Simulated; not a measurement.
# S2F2, PBE: a self-consistent calculation at fixed positions

Program: an electronic-structure code (development build), plane waves with its own PAW datasets. The cell is a known structure type with other elements put in, at an estimated volume. It was generated, and needn't be a real material.

## Input

Lengths are in Å, energies in eV and positions fractional. Keys for the starting density, mixing and convergence are left out.

```yaml
crystal:
  lattice:
    - [-1.836228, 3.193643, 2.731825]
    - [3.672456, 0.0, 0.0]
    - [1.836228, 3.193643, -2.731825]
  atoms:
    - { symbol: S, position: [0.25, 0.0, 0.25] }
    - { symbol: S, position: [0.75, 0.0, 0.75] }
    - { symbol: F, position: [0.38, 0.38, 0.62] }
    - { symbol: F, position: [0.62, 0.62, 0.38] }
kpoints:
  mp_grid: { grid: [4, 6, 4], shift: [0.0, 0.5, 0.0] }
magnetization:
  spin_polarized: false
scf:
  occupations: { method: fermi_dirac }
  lower_state_search: "off"
hamiltonian:
  pseudopotentials: { kind: paw }
  xc: pbe
basis:
  ecutwfc: 420
```

## Result

- Free energy: -3408.4730 eV per cell, -852.1182 eV per atom (its zero depends on the PAW datasets)
- Energy extrapolated to zero smearing: -3408.4150 eV per cell
- Valence electrons: 26
- k-points at the start of the run: 30
- Spin: not polarised

Electrons near each atom are the smooth valence density's integral over a sphere (radii in Å: S 1.32, F 0.96). The spheres may overlap, only waves up to 11 Å⁻¹ are summed, and the values aren't ionic charges.

| Atom | Electrons |
|---|---|
| S 1 | 4.77 |
| S 2 | 4.77 |
| F 3 | 6.87 |
| F 4 | 6.87 |

Long-wave Fourier components of the smooth valence density, as its integral over the cell times exp(-iG·r), in electrons:

| h k l | d, Å | Re | Im |
|---|---|---|---|
| 0 0 1 | 4.152 | -8.65 | 0.00 |
| 1 0 0 | 4.152 | -8.65 | 0.00 |
| 1 0 1 | 3.194 | 5.26 | 0.00 |
| 0 1 1 | 3.184 | 10.7 | 0.00 |
| 1 -1 0 | 3.184 | 10.7 | 0.00 |
| 0 1 0 | 3.048 | -2.63 | 0.00 |
| 1 -1 -1 | 3.048 | -2.64 | 0.00 |
| 1 0 -1 | 2.732 | 4.60 | 0.00 |
| 1 1 1 | 2.205 | -8.45 | 0.00 |
| 2 -1 0 | 2.205 | -8.44 | 0.00 |
| 0 1 2 | 2.205 | -8.44 | 0.00 |
| 1 -1 1 | 2.205 | -8.45 | 0.00 |
| 0 0 2 | 2.076 | -1.44 | 0.00 |
| 2 0 0 | 2.076 | -1.44 | 0.00 |

This state isn't known to be the ground state.
